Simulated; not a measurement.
# Na3F3O3V, r2SCAN: a self-consistent calculation at fixed positions

Program: an electronic-structure code (development build), plane waves with its own PAW datasets. The cell is a known structure type with other elements put in, at an estimated volume. It was generated, and needn't be a real material.

## Input

Lengths are in Å, energies in eV and positions fractional. Keys for the starting density, mixing and convergence are left out.

```yaml
crystal:
  lattice:
    - [0.0, -3.174044, 4.566265]
    - [2.681948, -1.69756, -4.566265]
    - [5.765458, 0.0, 0.0]
  atoms:
    - { symbol: Na, position: [0.2275, 0.455, 0.3175] }
    - { symbol: F, position: [0.8246, 0.9566, 0.6908] }
    - { symbol: F, position: [0.3526, 0.1772, 0.6908] }
    - { symbol: F, position: [0.132, 0.4846, 0.6908] }
    - { symbol: O, position: [0.2542, 0.1548, 0.1533] }
    - { symbol: O, position: [0.6919, 0.9461, 0.1533] }
    - { symbol: O, position: [0.9006, 0.5925, 0.1533] }
    - { symbol: V, position: [0.0, 0.0, 0.0] }
    - { symbol: Na, position: [0.7349, 0.4698, 0.7953] }
    - { symbol: Na, position: [0.51, 0.02, 0.47] }
kpoints:
  mp_grid: { grid: [4, 5, 4], shift: [0.5, 0.0, 0.5] }
magnetization:
  spin_polarized: false
scf:
  occupations: { method: fermi_dirac, width: 0.1127 }
  lower_state_search: "off"
hamiltonian:
  pseudopotentials: { kind: paw }
  xc: r2scan
basis:
  ecutwfc: 500
```

## Result

- Free energy: -11526.0048 eV per cell, -1152.6005 eV per atom (its zero depends on the PAW datasets)
- Energy extrapolated to zero smearing: -11525.8635 eV per cell
- Valence electrons: 79
- k-points at the start of the run: 40
- Spin: not polarised

Electrons near each atom are the smooth valence density's integral over a sphere (radii in Å: Na 1.40, F 0.96, O 0.95, V 1.40). The spheres may overlap, only waves up to 11 Å⁻¹ are summed, and the values aren't ionic charges.

| Atom | Electrons |
|---|---|
| Na 1 | 8.41 |
| F 2 | 6.74 |
| F 3 | 6.74 |
| F 4 | 6.74 |
| O 5 | 5.61 |
| O 6 | 5.61 |
| O 7 | 5.61 |
| V 8 | 13.89 |
| Na 9 | 8.39 |
| Na 10 | 8.46 |

Long-wave Fourier components of the smooth valence density, as its integral over the cell times exp(-iG·r), in electrons:

| h k l | d, Å | Re | Im |
|---|---|---|---|
| 0 0 1 | 4.789 | 3.93 | 3.65 |
| 1 -1 0 | 4.566 | 8.52 | 0.82 |
| 0 1 1 | 4.566 | 8.52 | 0.82 |
| 1 0 0 | 4.566 | 8.52 | -0.82 |
| 1 -1 -1 | 4.000 | 8.55 | -8.57 |
| 0 1 0 | 4.000 | 8.55 | -8.57 |
| 1 0 1 | 4.000 | 8.55 | 8.57 |
| 0 1 2 | 2.879 | 20.8 | -5.88 |
| 1 0 -1 | 2.879 | 20.8 | 5.88 |
| 1 -1 1 | 2.879 | 20.8 | -5.88 |
| 2 -1 0 | 2.780 | 15.5 | 2.04 |
| 1 1 1 | 2.780 | 15.5 | -2.04 |
| 1 -2 -1 | 2.780 | 15.5 | -2.04 |
| 1 -1 -2 | 2.467 | -0.37 | 4.44 |

This state isn't known to be the ground state.
